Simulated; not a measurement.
# Ti2Si2, PBE: a self-consistent calculation at fixed positions

Program: an electronic-structure code (development build), plane waves with its own PAW datasets. The cell is a known structure type with other elements put in, at an estimated volume. It was generated, and needn't be a real material.

## Input

Lengths are in Å, energies in eV and positions fractional. Keys for the starting density, mixing and convergence are left out.

```yaml
crystal:
  lattice:
    - [2.64360182, 0.0, 0.0]
    - [0.0, 2.64360182, 0.0]
    - [0.0, 0.0, 8.1511043]
  atoms:
    - { symbol: Ti, position: [0.0, 0.5, 0.608], spin: 1, spin_axis: [0.0, 0.0, 1.0] }
    - { symbol: Ti, position: [0.5, 0.0, 0.392], spin: 1, spin_axis: [0.0, 0.0, 1.0] }
    - { symbol: Si, position: [0.0, 0.5, 0.13] }
    - { symbol: Si, position: [0.5, 0.0, 0.87] }
kpoints:
  mp_grid: { grid: [7, 7, 3], shift: [0.5, 0.5, 0.0] }
magnetization:
  noncollinear: true
  spin_orbit: false
scf:
  occupations: { method: fermi_dirac, width: 0.0442 }
hamiltonian:
  pseudopotentials: { kind: paw }
  xc: pbe
basis:
  ecutwfc: 420
```

## Result

- Free energy: -6270.2802 eV per cell, -1567.5701 eV per atom (its zero depends on the PAW datasets)
- Energy extrapolated to zero smearing: -6270.2659 eV per cell
- Valence electrons: 32
- k-points at the start of the run: 20
- Spin: spinor wavefunctions, with every site's spin moment under 0.01 μB

Electrons near each atom are the smooth valence density's integral over a sphere (radii in Å: Ti 1.40, Si 1.40). The spheres may overlap, only waves up to 11 Å⁻¹ are summed, and the values aren't ionic charges.

| Atom | Electrons |
|---|---|
| Ti 1 | 11.46 |
| Ti 2 | 11.46 |
| Si 3 | 3.42 |
| Si 4 | 3.42 |

Long-wave Fourier components of the smooth valence density, as its integral over the cell times exp(-iG·r), in electrons:

| h k l | d, Å | Re | Im |
|---|---|---|---|
| 0 0 1 | 8.151 | -12.7 | 0.00 |
| 0 0 2 | 4.076 | 3.65 | 0.00 |
| 0 0 3 | 2.717 | 4.70 | 0.00 |
| 0 1 1 | 2.515 | 0.00 | -7.05 |
| 0 1 -1 | 2.515 | 0.00 | 7.05 |
| 1 0 1 | 2.515 | 0.00 | 7.05 |
| 1 0 -1 | 2.515 | 0.00 | -7.05 |
| 0 1 2 | 2.218 | 0.00 | 11.1 |
| 0 1 -2 | 2.218 | 0.00 | -11.1 |
| 1 0 2 | 2.218 | 0.00 | -11.1 |
| 1 0 -2 | 2.218 | 0.00 | 11.1 |
| 0 0 4 | 2.038 | -9.05 | 0.00 |
| 0 1 3 | 1.895 | 0.00 | -8.12 |
| 0 1 -3 | 1.895 | 0.00 | 8.12 |

This state isn't known to be the ground state.
